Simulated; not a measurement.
# Mg2Li4Ti4, r2SCAN: a self-consistent calculation at fixed positions

Program: an electronic-structure code (development build), plane waves with its own PAW datasets. The cell is a known structure type with other elements put in, at an estimated volume. It was generated, and needn't be a real material.

## Input

Lengths are in Å, energies in eV and positions fractional. Keys for the starting density, mixing and convergence are left out.

```yaml
crystal:
  lattice:
    - [6.71294, 0.0, 0.0]
    - [0.0, 6.71294, 0.0]
    - [0.0, 0.0, 3.350044]
  atoms:
    - { symbol: Mg, position: [0.0, 0.0, 0.0] }
    - { symbol: Mg, position: [0.5, 0.5, 0.0] }
    - { symbol: Li, position: [0.36806, 0.86806, 0.0] }
    - { symbol: Li, position: [0.13194, 0.36806, 0.0] }
    - { symbol: Li, position: [0.63194, 0.13194, 0.0] }
    - { symbol: Li, position: [0.86806, 0.63194, 0.0] }
    - { symbol: Ti, position: [0.16867, 0.66867, 0.5] }
    - { symbol: Ti, position: [0.33133, 0.16867, 0.5] }
    - { symbol: Ti, position: [0.83133, 0.33133, 0.5] }
    - { symbol: Ti, position: [0.66867, 0.83133, 0.5] }
kpoints:
  mp_grid: { grid: [3, 3, 5], shift: [0.0, 0.0, 0.0] }
magnetization:
  spin_polarized: false
scf:
  occupations: { method: fermi_dirac, width: 0.0702 }
  lower_state_search: "off"
hamiltonian:
  pseudopotentials: { kind: paw }
  xc: r2scan
basis:
  ecutwfc: 500
```

## Result

- Free energy: -14684.5785 eV per cell, -1468.4579 eV per atom (its zero depends on the PAW datasets)
- Energy extrapolated to zero smearing: -14684.4555 eV per cell
- Valence electrons: 80
- k-points at the start of the run: 9
- Spin: not polarised

Electrons near each atom are the smooth valence density's integral over a sphere (radii in Å: Mg 1.40, Li 1.40, Ti 1.40). The spheres may overlap, only waves up to 11 Å⁻¹ are summed, and the values aren't ionic charges.

| Atom | Electrons |
|---|---|
| Mg 1 | 9.21 |
| Mg 2 | 9.21 |
| Li 3 | 3.35 |
| Li 4 | 3.35 |
| Li 5 | 3.35 |
| Li 6 | 3.35 |
| Ti 7 | 10.68 |
| Ti 8 | 10.68 |
| Ti 9 | 10.68 |
| Ti 10 | 10.68 |

Long-wave Fourier components of the smooth valence density, as its integral over the cell times exp(-iG·r), in electrons:

| h k l | d, Å | Re | Im |
|---|---|---|---|
| 1 1 0 | 4.747 | 3.35 | 0.00 |
| 1 -1 0 | 4.747 | 3.35 | 0.00 |
| 0 2 0 | 3.357 | -2.13 | 0.00 |
| 2 0 0 | 3.357 | -2.13 | 0.00 |
| 0 0 1 | 3.350 | -8.26 | 0.00 |
| 1 2 0 | 3.002 | -15.9 | 0.00 |
| 1 -2 0 | 3.002 | 15.9 | 0.00 |
| 2 1 0 | 3.002 | 15.9 | 0.00 |
| 2 -1 0 | 3.002 | -15.9 | 0.00 |
| 1 1 1 | 2.737 | 16.8 | 0.00 |
| 1 1 -1 | 2.737 | 16.8 | 0.00 |
| 1 -1 1 | 2.737 | 16.8 | 0.00 |
| 1 -1 -1 | 2.737 | 16.8 | 0.00 |
| 2 2 0 | 2.373 | 19.0 | 0.00 |

This state isn't known to be the ground state.
